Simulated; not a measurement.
# Ni5Er, PBE +U: a self-consistent calculation at fixed positions

Program: an electronic-structure code (development build), plane waves with its own PAW datasets. The cell is a known structure type with other elements put in, at an estimated volume. It was generated, and needn't be a real material.

## Input

Lengths are in Å, energies in eV and positions fractional. Keys for the starting density, mixing and convergence are left out.

```yaml
crystal:
  lattice:
    - [4.93322509, 0.0, 0.0]
    - [-2.46661204, 4.2722983, 0.0]
    - [0.0, 0.0, 3.91350837]
  atoms:
    - { symbol: Ni, position: [0.3333, 0.6667, 0.0], spin: 2.0 }
    - { symbol: Ni, position: [0.6666, 0.3333, 0.0], spin: -2.0 }
    - { symbol: Ni, position: [0.5, 0.0, 0.5], spin: 2.0 }
    - { symbol: Ni, position: [0.5, 0.5, 0.5], spin: -2.0 }
    - { symbol: Ni, position: [0.0, 0.5, 0.5], spin: 2.0 }
    - { symbol: Er, position: [0.0, 0.0, 0.0], spin: -3.0 }
kpoints:
  mp_grid: { grid: [4, 4, 5], shift: [0.0, 0.0, 0.0] }
magnetization:
  spin_polarized: true
scf:
  occupations: { method: cold, width: 0.2291 }
hamiltonian:
  pseudopotentials: { kind: paw }
  xc: pbe
  hubbard:
    projectors: all-electron-ortho-atomic
    sites:
      - { species: Er, l: f, u: 3.46, j: 0.54 }
      - { species: Ni, l: d, u: 6.24, j: 0.46 }
basis:
  ecutwfc: 420
```

## Result

- Free energy: -41275.6169 eV per cell, -6879.2695 eV per atom (its zero depends on the PAW datasets)
- Energy extrapolated to zero smearing: -41275.6048 eV per cell
- Valence electrons: 112
- k-points at the start of the run: 30
- Spin: collinear
- Total spin moment of the cell: about -1.6 μB

Electrons near each atom are the smooth valence density's integral over a sphere (radii in Å: Ni 1.38, Er 1.40). The spheres may overlap, only waves up to 11 Å⁻¹ are summed, and the values aren't ionic charges. The spin moments are the program's own, from other spheres that don't overlap.

| Atom | Electrons | Spin moment, μB |
|---|---|---|
| Ni 1 | 17.89 | 0.85 |
| Ni 2 | 18.05 | -0.03 |
| Ni 3 | 17.86 | 0.86 |
| Ni 4 | 17.84 | -0.94 |
| Ni 5 | 17.86 | 0.86 |
| Er 6 | 19.85 | -2.97 |

Long-wave Fourier components of the smooth valence density, as its integral over the cell times exp(-iG·r), in electrons:

| h k l | d, Å | Re | Im |
|---|---|---|---|
| 1 0 0 | 4.272 | -13.8 | 0.08 |
| 0 1 0 | 4.272 | -13.8 | -0.09 |
| 1 -1 0 | 4.272 | -13.8 | -0.11 |
| 0 0 1 | 3.913 | 1.70 | 0.00 |
| 1 0 1 | 2.886 | 13.9 | 0.08 |
| 1 0 -1 | 2.886 | 13.9 | 0.08 |
| 0 1 1 | 2.886 | 13.9 | -0.09 |
| 0 1 -1 | 2.886 | 13.9 | -0.09 |
| 1 -1 1 | 2.886 | 14.0 | -0.10 |
| 1 -1 -1 | 2.886 | 14.0 | -0.10 |
| 1 1 0 | 2.467 | 24.7 | 0.01 |
| 2 -1 0 | 2.467 | 24.5 | 0.01 |
| 1 -2 0 | 2.467 | 24.6 | 0.01 |
| 2 0 0 | 2.136 | 32.9 | -0.08 |

A later search on this cell and these settings reached a lower state, so the state above isn't the ground state. An open f shell has many self-consistent states, and a run often ends in a higher one.
